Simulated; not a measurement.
# BeTe, PBE with spin-orbit coupling: a self-consistent calculation at fixed positions

Program: an electronic-structure code (development build), plane waves with its own PAW datasets. The cell is strained, with displaced atoms. It was generated, and needn't be a real material.

## Input

Lengths are in Å, energies in eV and positions fractional. Keys for the starting density, mixing and convergence are left out.

```yaml
crystal:
  lattice:
    - [0.002221, 2.827305, 2.849592]
    - [2.834478, 0.002651, 2.849162]
    - [2.830685, 2.823082, 0.006444]
  atoms:
    - { symbol: Be, position: [0.053359, 0.011584, 0.97013] }
    - { symbol: Te, position: [0.299216, 0.192969, 0.270878] }
kpoints:
  mp_grid: { grid: [6, 6, 6], shift: [0.5, 0.0, 0.0] }
magnetization:
  noncollinear: true
  spin_orbit: true
scf:
  occupations: { method: fermi_dirac }
hamiltonian:
  pseudopotentials: { kind: paw_fr }
  xc: pbe
basis:
  ecutwfc: 420
```

## Result

- Free energy: -7075.9697 eV per cell, -3537.9849 eV per atom (its zero depends on the PAW datasets)
- Energy extrapolated to zero smearing: -7075.9697 eV per cell
- Valence electrons: 18
- k-points at the start of the run: 108
- Spin: spinor wavefunctions, with every site's spin moment under 0.01 μB

Electrons near each atom are the smooth valence density's integral over a sphere (radii in Å: Be 1.31, Te 1.40). The spheres may overlap, only waves up to 11 Å⁻¹ are summed, and the values aren't ionic charges.

| Atom | Electrons |
|---|---|
| Be 1 | 1.91 |
| Te 2 | 14.30 |

Long-wave Fourier components of the smooth valence density, as its integral over the cell times exp(-iG·r), in electrons:

| h k l | d, Å | Re | Im |
|---|---|---|---|
| 1 1 1 | 3.276 | 1.50 | 9.96 |
| 1 0 0 | 3.273 | -2.44 | -9.87 |
| 0 1 0 | 3.272 | 4.22 | -9.51 |
| 0 0 1 | 3.267 | -0.66 | -9.91 |
| 1 1 0 | 2.846 | -8.56 | -0.63 |
| 0 1 1 | 2.832 | -8.26 | -1.96 |
| 1 0 1 | 2.824 | -7.62 | 3.74 |
| 1 2 1 | 2.009 | 5.84 | 1.60 |
| 2 1 1 | 2.007 | 5.56 | -2.31 |
| 1 0 -1 | 2.005 | 5.88 | -1.08 |
| 0 1 -1 | 2.002 | 5.32 | 2.77 |
| 1 -1 0 | 2.000 | 4.77 | -3.71 |
| 1 1 2 | 1.999 | 5.80 | -1.25 |
| 2 2 1 | 1.716 | -0.22 | -4.74 |

This state isn't known to be the ground state.
